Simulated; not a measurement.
# K4HgP2, a composed functional: a self-consistent calculation at fixed positions

Program: an electronic-structure code (development build), plane waves with its own PAW datasets. The cell is a known structure type with other elements put in, at an estimated volume. It was generated, and needn't be a real material.

## Input

Lengths are in Å, energies in eV and positions fractional. Keys for the starting density, mixing and convergence are left out.

```yaml
crystal:
  lattice:
    - [5.615425, 0.0, 0.0]
    - [-2.807713, 4.863106, 0.0]
    - [0.0, -3.242067, 9.51116]
  atoms:
    - { symbol: K, position: [0.2075, 0.415, 0.6225] }
    - { symbol: K, position: [0.7925, 0.585, 0.3775] }
    - { symbol: Hg, position: [0.0, 0.0, 0.0] }
    - { symbol: P, position: [0.0933, 0.1866, 0.2799] }
    - { symbol: P, position: [0.9067, 0.8134, 0.7201] }
    - { symbol: K, position: [0.4019, 0.8038, 0.2057] }
    - { symbol: K, position: [0.5981, 0.1962, 0.7943] }
kpoints:
  mp_grid: { grid: [3, 3, 1], shift: [0, 0, 0] }
magnetization:
  spin_polarized: false
scf:
  occupations: { method: methfessel_paxton, width: 0.2724 }
hamiltonian:
  pseudopotentials: { kind: paw }
  xc:
    exchange: pbe
    correlation: pbe
    exx: { coeff: 0.411, omega: 0.106 }
basis:
  ecutwfc: 420
```

## Result

The hybrid ran on the mesh above. Its free energy and density were then corrected to a 4×4×2 mesh, by adding the change that a PBE run showed between the two meshes.

- Free energy: -21491.3239 eV per cell, -3070.1891 eV per atom (its zero depends on the PAW datasets)
- Valence electrons: 66
- k-points at the start of the run: 4
- Spin: not polarised

Electrons near each atom are the smooth valence density's integral over a sphere (radii in Å: K 1.40, Hg 1.40, P 1.39). The spheres may overlap, only waves up to 11 Å⁻¹ are summed, and the values aren't ionic charges.

| Atom | Electrons |
|---|---|
| K 1 | 7.84 |
| K 2 | 7.84 |
| Hg 3 | 18.53 |
| P 4 | 4.27 |
| P 5 | 4.27 |
| K 6 | 7.84 |
| K 7 | 7.84 |

Long-wave Fourier components of the smooth valence density, as its integral over the cell times exp(-iG·r), in electrons:

| h k l | d, Å | Re | Im |
|---|---|---|---|
| 0 0 1 | 9.511 | 9.82 | 0.00 |
| 1 -1 0 | 4.794 | 15.0 | 0.00 |
| 0 1 -1 | 4.794 | 15.0 | 0.00 |
| 1 0 0 | 4.794 | 15.0 | 0.00 |
| 0 0 2 | 4.756 | -1.96 | 0.00 |
| 1 -1 1 | 4.603 | 11.8 | 0.00 |
| 0 1 0 | 4.603 | 11.8 | 0.00 |
| 1 0 -1 | 4.603 | 11.8 | 0.00 |
| 0 1 -2 | 4.018 | 7.19 | 0.00 |
| 1 0 1 | 4.018 | 7.20 | 0.00 |
| 1 -1 -1 | 4.018 | 7.20 | 0.00 |
| 0 1 1 | 3.701 | 32.6 | 0.00 |
| 1 0 -2 | 3.701 | 32.6 | 0.00 |
| 1 -1 2 | 3.701 | 32.6 | 0.00 |

This state isn't known to be the ground state.
